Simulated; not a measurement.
# O4ClCd2Bi2, r2SCAN: a self-consistent calculation at fixed positions

Program: an electronic-structure code (development build), plane waves with its own PAW datasets. The cell is a crystal's, with a point defect. It was generated, and needn't be a real material.

## Input

Lengths are in Å, energies in eV and positions fractional. Keys for the starting density, mixing and convergence are left out.

```yaml
crystal:
  lattice:
    - [7.674424, 0.000304, 0.00138]
    - [0.000166, 4.194578, 0.001621]
    - [-1.223806, 0.002276, 6.018431]
  atoms:
    - { symbol: O, position: [0.869117, 0.248979, 0.515744] }
    - { symbol: O, position: [0.132876, 0.746645, 0.479736] }
    - { symbol: O, position: [0.398863, 0.264724, 0.55879] }
    - { symbol: O, position: [0.599889, 0.760696, 0.441926] }
    - { symbol: Cl, position: [0.174482, 0.255924, 0.962808] }
    - { symbol: Cd, position: [0.91579, 0.751013, 0.66371] }
    - { symbol: Cd, position: [0.091742, 0.246903, 0.337104] }
    - { symbol: Bi, position: [0.59639, 0.254372, 0.308253] }
    - { symbol: Bi, position: [0.402832, 0.745386, 0.680252] }
kpoints:
  mp_grid: { grid: [3, 4, 3], shift: [0.0, 0.0, 0.5] }
magnetization:
  spin_polarized: false
scf:
  occupations: { method: fermi_dirac, width: 0.0531 }
  lower_state_search: "off"
hamiltonian:
  pseudopotentials: { kind: paw }
  xc: r2scan
basis:
  ecutwfc: 500
```

## Result

- Free energy: -44715.5688 eV per cell, -4968.3965 eV per atom (its zero depends on the PAW datasets)
- Energy extrapolated to zero smearing: -44715.5621 eV per cell
- Valence electrons: 101
- k-points at the start of the run: 19
- Spin: not polarised

Electrons near each atom are the smooth valence density's integral over a sphere (radii in Å: O 0.95, Cl 1.28, Cd 1.40, Bi 1.40). The spheres may overlap, only waves up to 11 Å⁻¹ are summed, and the values aren't ionic charges.

| Atom | Electrons |
|---|---|
| O 1 | 5.63 |
| O 2 | 5.66 |
| O 3 | 5.69 |
| O 4 | 5.67 |
| Cl 5 | 6.21 |
| Cd 6 | 18.60 |
| Cd 7 | 18.68 |
| Bi 8 | 12.68 |
| Bi 9 | 12.73 |

Long-wave Fourier components of the smooth valence density, as its integral over the cell times exp(-iG·r), in electrons:

| h k l | d, Å | Re | Im |
|---|---|---|---|
| 1 0 0 | 7.521 | 11.3 | -6.51 |
| 0 0 1 | 6.019 | -44.0 | 0.98 |
| 1 0 -1 | 5.235 | -3.63 | -5.15 |
| 1 0 1 | 4.300 | -5.59 | -2.47 |
| 0 1 0 | 4.195 | -0.56 | -4.99 |
| 2 0 0 | 3.760 | 19.8 | -4.29 |
| 1 1 0 | 3.664 | -6.83 | -1.07 |
| 1 -1 0 | 3.663 | 8.29 | 2.30 |
| 2 0 -1 | 3.519 | 28.2 | -3.97 |
| 0 1 1 | 3.442 | -35.8 | -5.03 |
| 0 1 -1 | 3.440 | 35.8 | -4.15 |
| 1 -1 -1 | 3.274 | -8.10 | 0.36 |
| 1 1 -1 | 3.273 | 8.17 | -1.19 |
| 0 0 2 | 3.009 | -4.77 | 1.09 |

This state isn't known to be the ground state.
